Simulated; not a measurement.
# AgNO2, r2SCAN: a self-consistent calculation at fixed positions

Program: an electronic-structure code (development build), plane waves with its own PAW datasets. The cell is strained, with displaced atoms. It was generated, and needn't be a real material.

## Input

Lengths are in Å, energies in eV and positions fractional. Keys for the starting density, mixing and convergence are left out.

```yaml
crystal:
  lattice:
    - [-1.759704, 3.079649, 2.551218]
    - [3.500249, -0.005934, -0.005953]
    - [1.749309, 3.112177, -2.596985]
  atoms:
    - { symbol: Ag, position: [0.996626, 0.992265, 0.004198] }
    - { symbol: "N", position: [0.398547, 0.39875, 0.600199] }
    - { symbol: O, position: [0.667048, 0.498226, 0.665946] }
    - { symbol: O, position: [0.336363, 0.501305, 0.342519] }
kpoints:
  mp_grid: { grid: [5, 6, 5], shift: [0.5, 0.0, 0.0] }
magnetization:
  spin_polarized: false
scf:
  occupations: { method: fermi_dirac }
  lower_state_search: "off"
hamiltonian:
  pseudopotentials: { kind: paw }
  xc: r2scan
basis:
  ecutwfc: 500
```

## Result

- Free energy: -9119.8971 eV per cell, -2279.9743 eV per atom (its zero depends on the PAW datasets)
- Energy extrapolated to zero smearing: -9119.8971 eV per cell
- Valence electrons: 36
- k-points at the start of the run: 76
- Spin: not polarised

Electrons near each atom are the smooth valence density's integral over a sphere (radii in Å: Ag 1.40, N 1.02, O 0.95). The spheres may overlap, only waves up to 11 Å⁻¹ are summed, and the values aren't ionic charges.

| Atom | Electrons |
|---|---|
| Ag 1 | 17.98 |
| N 2 | 7.10 |
| O 3 | 6.21 |
| O 4 | 6.30 |

Long-wave Fourier components of the smooth valence density, as the integral over the cell of the density times exp(-iG·r), in electrons:

| h k l | d, Å | Re | Im |
|---|---|---|---|
| 0 0 1 | 3.985 | 6.66 | 2.02 |
| 1 0 0 | 3.927 | 6.84 | -1.88 |
| 1 0 1 | 3.096 | 11.8 | 0.10 |
| 1 -1 0 | 3.051 | 20.4 | -0.41 |
| 0 1 1 | 3.042 | 20.7 | 0.18 |
| 1 -1 -1 | 2.898 | 1.36 | -1.99 |
| 0 1 0 | 2.889 | 1.36 | -1.28 |
| 1 0 -1 | 2.571 | 19.6 | 3.13 |
| 1 -1 1 | 2.124 | 10.6 | 0.71 |
| 0 1 2 | 2.122 | 10.3 | 1.12 |
| 2 -1 0 | 2.110 | 10.7 | -1.47 |
| 1 1 1 | 2.100 | 10.4 | -1.05 |
| 0 0 2 | 1.992 | 6.19 | -2.02 |
| 1 -1 -2 | 1.974 | 12.0 | 2.09 |

This state isn't known to be the ground state.
